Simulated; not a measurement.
# ZrGaNi2, PBE with spin-orbit coupling: a self-consistent calculation at fixed positions

Program: an electronic-structure code (development build), plane waves with its own PAW datasets. The cell is strained, with displaced atoms. It was generated, and needn't be a real material.

## Input

Lengths are in Å, energies in eV and positions fractional. Keys for the starting density, mixing and convergence are left out.

```yaml
crystal:
  lattice:
    - [-0.023781, 3.045539, 3.046857]
    - [2.995935, -0.023744, 3.046821]
    - [2.99723, 3.046797, -0.025039]
  atoms:
    - { symbol: Zr, position: [0.511696, 0.509771, 0.483681] }
    - { symbol: Ga, position: [0.975731, 0.003197, 0.012473] }
    - { symbol: Ni, position: [0.2711, 0.241846, 0.201731], spin: 2, spin_axis: [0.70127, 0.71287, -0.00586] }
    - { symbol: Ni, position: [0.68304, 0.757287, 0.778265], spin: 2, spin_axis: [0.70127, 0.71287, -0.00586] }
kpoints:
  mp_grid: { grid: [5, 5, 5], shift: [0.0, 0.0, 0.0] }
magnetization:
  noncollinear: true
  spin_orbit: true
scf:
  occupations: { method: fermi_dirac }
hamiltonian:
  pseudopotentials: { kind: paw_fr }
  xc: pbe
basis:
  ecutwfc: 420
```

## Result

- Free energy: -19649.8417 eV per cell, -4912.4604 eV per atom (its zero depends on the PAW datasets)
- Energy extrapolated to zero smearing: -19649.7947 eV per cell
- Valence electrons: 61
- k-points at the start of the run: 125
- Spin: spinor wavefunctions, with every site's spin moment under 0.01 μB

Electrons near each atom are the smooth valence density's integral over a sphere (radii in Å: Zr 1.40, Ga 1.40, Ni 1.38). The spheres may overlap, only waves up to 11 Å⁻¹ are summed, and the values aren't ionic charges.

| Atom | Electrons |
|---|---|
| Zr 1 | 10.30 |
| Ga 2 | 12.31 |
| Ni 3 | 17.86 |
| Ni 4 | 17.89 |

Long-wave Fourier components of the smooth valence density, as the integral over the cell of the density times exp(-iG·r), in electrons:

| h k l | d, Å | Re | Im |
|---|---|---|---|
| 0 0 1 | 3.523 | 9.83 | -1.06 |
| 1 0 0 | 3.521 | -5.19 | 0.88 |
| 0 1 0 | 3.521 | 4.28 | 0.24 |
| 1 1 1 | 3.484 | 2.51 | 0.69 |
| 1 1 0 | 3.059 | -11.4 | -3.56 |
| 1 0 1 | 3.058 | -11.7 | -4.82 |
| 0 1 1 | 3.008 | -11.1 | -2.38 |
| 0 1 -1 | 2.172 | 32.8 | -1.47 |
| 1 0 -1 | 2.154 | 29.9 | 2.61 |
| 2 1 1 | 2.154 | 30.9 | 8.55 |
| 1 -1 0 | 2.153 | 31.6 | 4.18 |
| 1 1 2 | 2.137 | 31.3 | 5.82 |
| 1 2 1 | 2.136 | 32.3 | 4.56 |
| 1 1 -1 | 1.849 | -5.01 | 1.25 |

This state isn't known to be the ground state.
